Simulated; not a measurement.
# COSiNSH5, BLYP: a self-consistent calculation at fixed positions

Program: an electronic-structure code (development build), plane waves with its own PAW datasets. The system is an isolated atom, molecule or cluster in a periodic box.

## Input

Lengths are in Å, energies in eV and positions fractional. Keys for the starting density, mixing and convergence are left out.

```yaml
crystal:
  lattice:
    - [15.51266, 0.0, 0.0]
    - [0.0, 14.606745, 0.0]
    - [0.0, 0.0, 14.30978]
  atoms:
    - { symbol: C, position: [0.424585219, 0.549366168, 0.537729684] }
    - { symbol: O, position: [0.505607302, 0.595100203, 0.545073314] }
    - { symbol: Si, position: [0.571562103, 0.527172011, 0.466946805] }
    - { symbol: "N", position: [0.503123863, 0.458583192, 0.405902841] }
    - { symbol: S, position: [0.401282982, 0.49717435, 0.433096631] }
    - { symbol: H, position: [0.423590763, 0.49389087, 0.594097159] }
    - { symbol: H, position: [0.374428388, 0.602349445, 0.565636634] }
    - { symbol: H, position: [0.619715878, 0.591554981, 0.414175565] }
    - { symbol: H, position: [0.625571612, 0.478638072, 0.531496148] }
    - { symbol: H, position: [0.506089665, 0.397650555, 0.433182534] }
kpoints:
  mp_grid: { grid: [1, 1, 1], shift: [0.0, 0.0, 0.0] }
magnetization:
  spin_polarized: false
scf:
  occupations: { method: methfessel_paxton, width: 0.0741 }
  lower_state_search: "off"
hamiltonian:
  pseudopotentials: { kind: paw }
  xc: blyp
basis:
  ecutwfc: 420
```

## Result

- Free energy: -2831.5201 eV per cell, -283.1520 eV per atom (its zero depends on the PAW datasets)
- Energy extrapolated to zero smearing: -2831.5201 eV per cell
- Valence electrons: 30
- k-points at the start of the run: 1
- Spin: not polarised

Electrons near each atom are the smooth valence density's integral over a sphere (radii in Å: C 1.06, O 0.95, Si 1.40, N 1.02, S 1.32, H 0.66). The spheres may overlap, only waves up to 11 Å⁻¹ are summed, and the values aren't ionic charges.

| Atom | Electrons |
|---|---|
| C 1 | 4.65 |
| O 2 | 5.83 |
| Si 3 | 4.84 |
| N 4 | 5.41 |
| S 5 | 5.95 |
| H 6 | 0.84 |
| H 7 | 0.79 |
| H 8 | 0.78 |
| H 9 | 0.77 |
| H 10 | 1.05 |

Long-wave Fourier components of the smooth valence density, as its integral over the cell times exp(-iG·r), in electrons:

| h k l | d, Å | Re | Im |
|---|---|---|---|
| 1 0 0 | 15.513 | -26.5 | -2.97 |
| 0 1 0 | 14.607 | -27.2 | 4.28 |
| 0 0 1 | 14.310 | -26.9 | -3.10 |
| 1 1 0 | 10.634 | 24.1 | -0.92 |
| 1 -1 0 | 10.634 | 23.7 | 6.64 |
| 1 0 1 | 10.518 | 23.7 | 5.26 |
| 1 0 -1 | 10.518 | 23.6 | -0.07 |
| 0 1 1 | 10.222 | 22.3 | -1.02 |
| 0 1 -1 | 10.222 | 26.2 | -7.28 |
| 1 1 1 | 8.536 | -19.6 | -1.03 |
| 1 1 -1 | 8.536 | -23.6 | 3.45 |
| 1 -1 1 | 8.536 | -23.0 | -9.38 |
| 1 -1 -1 | 8.536 | -19.2 | -3.01 |
| 2 0 0 | 7.756 | 17.8 | 4.57 |

This state isn't known to be the ground state.
